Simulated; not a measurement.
# Si4Tb2Co2Rh2Ge2Nd, a composed functional: a self-consistent calculation at fixed positions

Program: an electronic-structure code (development build), plane waves with its own PAW datasets. The cell is a stack of two films. It was generated, and needn't be a real material.

## Input

Lengths are in Å, energies in eV and positions fractional. Keys for the starting density, mixing and convergence are left out.

```yaml
crystal:
  lattice:
    - [8.297263, 0.056866, -0.01767]
    - [0.965007, -3.963354, 0.022211]
    - [-0.015103, -0.043853, 7.129719]
  atoms:
    - { symbol: Si, position: [0.979152, 0.307391, 0.416299] }
    - { symbol: Si, position: [0.029201, 0.786073, 0.14431] }
    - { symbol: Tb, position: [0.276942, 0.158571, 0.133888] }
    - { symbol: Tb, position: [0.722931, 0.917682, 0.413591] }
    - { symbol: Si, position: [0.627518, 0.444691, 0.142909] }
    - { symbol: Si, position: [0.403919, 0.573436, 0.403296] }
    - { symbol: Co, position: [0.139565, 0.707517, 0.425058] }
    - { symbol: Co, position: [0.876259, 0.349192, 0.134477] }
    - { symbol: Rh, position: [0.144329, 0.984632, 0.694645] }
    - { symbol: Rh, position: [0.956572, 0.598349, 0.883549] }
    - { symbol: Ge, position: [0.839691, 0.125207, 0.74204] }
    - { symbol: Ge, position: [0.231706, 0.456509, 0.823423] }
    - { symbol: Nd, position: [0.542064, 0.78339, 0.781239] }
kpoints:
  mp_grid: { grid: [3, 5, 3], shift: [0.0, 0.5, 0.0] }
magnetization:
  spin_polarized: false
scf:
  occupations: { method: fermi_dirac, width: 0.0232 }
  lower_state_search: "off"
hamiltonian:
  pseudopotentials: { kind: paw }
  xc: { exchange: { rpbe: 0.41, b88: 0.59 }, correlation: pbe }
basis:
  ecutwfc: 420
```

## Result

- Free energy: -61531.5259 eV per cell, -4733.1943 eV per atom (its zero depends on the PAW datasets)
- Energy extrapolated to zero smearing: -61531.4721 eV per cell
- Valence electrons: 164
- k-points at the start of the run: 23
- Spin: not polarised

Electrons near each atom are the smooth valence density's integral over a sphere (radii in Å: Si 1.40, Tb 1.40, Co 1.39, Rh 1.40, Ge 1.40, Nd 1.40). The spheres may overlap, only waves up to 11 Å⁻¹ are summed, and the values aren't ionic charges.

| Atom | Electrons |
|---|---|
| Si 1 | 3.65 |
| Si 2 | 4.03 |
| Tb 3 | 17.07 |
| Tb 4 | 17.02 |
| Si 5 | 3.62 |
| Si 6 | 3.38 |
| Co 7 | 17.34 |
| Co 8 | 17.55 |
| Rh 9 | 16.63 |
| Rh 10 | 16.87 |
| Ge 11 | 13.21 |
| Ge 12 | 13.62 |
| Nd 13 | 11.57 |

Long-wave Fourier components of the smooth valence density, as its integral over the cell times exp(-iG·r), in electrons:

| h k l | d, Å | Re | Im |
|---|---|---|---|
| 1 0 0 | 8.075 | 39.2 | -7.70 |
| 0 0 1 | 7.129 | 5.40 | 11.8 |
| 1 0 -1 | 5.363 | -0.87 | -8.29 |
| 1 0 1 | 5.326 | 10.3 | 2.80 |
| 2 0 0 | 4.037 | -24.6 | -2.95 |
| 0 1 0 | 3.970 | 5.02 | 4.01 |
| 1 1 0 | 3.939 | -7.86 | 2.24 |
| 0 0 2 | 3.565 | -20.6 | 10.6 |
| 2 0 -1 | 3.524 | 1.60 | 19.6 |
| 2 0 1 | 3.503 | 17.1 | 42.1 |
| 0 1 1 | 3.486 | -32.0 | -21.9 |
| 1 1 1 | 3.461 | -22.7 | -11.1 |
| 0 1 -1 | 3.450 | -12.1 | -28.0 |
| 1 1 -1 | 3.435 | -17.7 | -29.3 |

This state isn't known to be the ground state.
